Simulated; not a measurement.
# HSiGaBr, a composed functional: a self-consistent calculation at fixed positions

Program: an electronic-structure code (development build), plane waves with its own PAW datasets. The cell is a known structure type with other elements put in, then strained and with its atoms displaced. It was generated, and needn't be a real material.

## Input

Lengths are in Å, energies in eV and positions fractional. Keys for the starting density, mixing and convergence are left out.

```yaml
crystal:
  lattice:
    - [4.307228, 0.032012, 0.022492]
    - [-2.125891, 3.729668, -0.102488]
    - [0.026185, -0.122655, 5.025585]
  atoms:
    - { symbol: H, position: [0.630437, 0.275671, 0.916472] }
    - { symbol: Si, position: [0.324072, 0.692254, 0.421524] }
    - { symbol: Ga, position: [0.664762, 0.272639, 0.567636] }
    - { symbol: Br, position: [0.018834, 0.01588, 0.006024] }
kpoints:
  mp_grid: { grid: [5, 5, 4], shift: [0.0, 0.5, 0.5] }
magnetization:
  spin_polarized: false
scf:
  occupations: { method: gaussian, width: 0.234 }
  lower_state_search: "off"
hamiltonian:
  pseudopotentials: { kind: paw }
  xc:
    exchange: { pbe: { weight: 1.0, kappa: 1.099, mu: 0.1278 } }
    correlation: pbesol
basis:
  ecutwfc: 420
```

## Result

- Free energy: -7123.0427 eV per cell, -1780.7607 eV per atom (its zero depends on the PAW datasets)
- Energy extrapolated to zero smearing: -7123.0146 eV per cell
- Valence electrons: 25
- k-points at the start of the run: 50
- Spin: not polarised

Electrons near each atom are the smooth valence density's integral over a sphere (radii in Å: H 0.66, Si 1.40, Ga 1.40, Br 1.40). The spheres may overlap, only waves up to 11 Å⁻¹ are summed, and the values aren't ionic charges.

| Atom | Electrons |
|---|---|
| H 1 | 0.56 |
| Si 2 | 2.91 |
| Ga 3 | 12.07 |
| Br 4 | 5.91 |

Long-wave Fourier components of the smooth valence density, as its integral over the cell times exp(-iG·r), in electrons:

| h k l | d, Å | Re | Im |
|---|---|---|---|
| 0 0 1 | 5.021 | -6.48 | 3.68 |
| 1 0 0 | 3.758 | -2.45 | 7.33 |
| 0 1 0 | 3.742 | 1.81 | -9.60 |
| 1 -1 0 | 3.708 | -5.47 | -5.81 |
| 0 1 -1 | 3.073 | -0.17 | 7.10 |
| 1 -1 1 | 3.032 | 12.6 | 1.08 |
| 1 0 -1 | 3.030 | 11.0 | -4.18 |
| 1 0 1 | 2.987 | 3.17 | -8.27 |
| 1 -1 -1 | 2.936 | 6.43 | 6.94 |
| 0 1 1 | 2.933 | 8.31 | 5.93 |
| 0 0 2 | 2.510 | 7.93 | -5.22 |
| 1 1 0 | 2.173 | 8.16 | 2.82 |
| 2 -1 0 | 2.153 | 8.56 | -2.66 |
| 1 -2 0 | 2.145 | 6.80 | -5.10 |

This state isn't known to be the ground state.
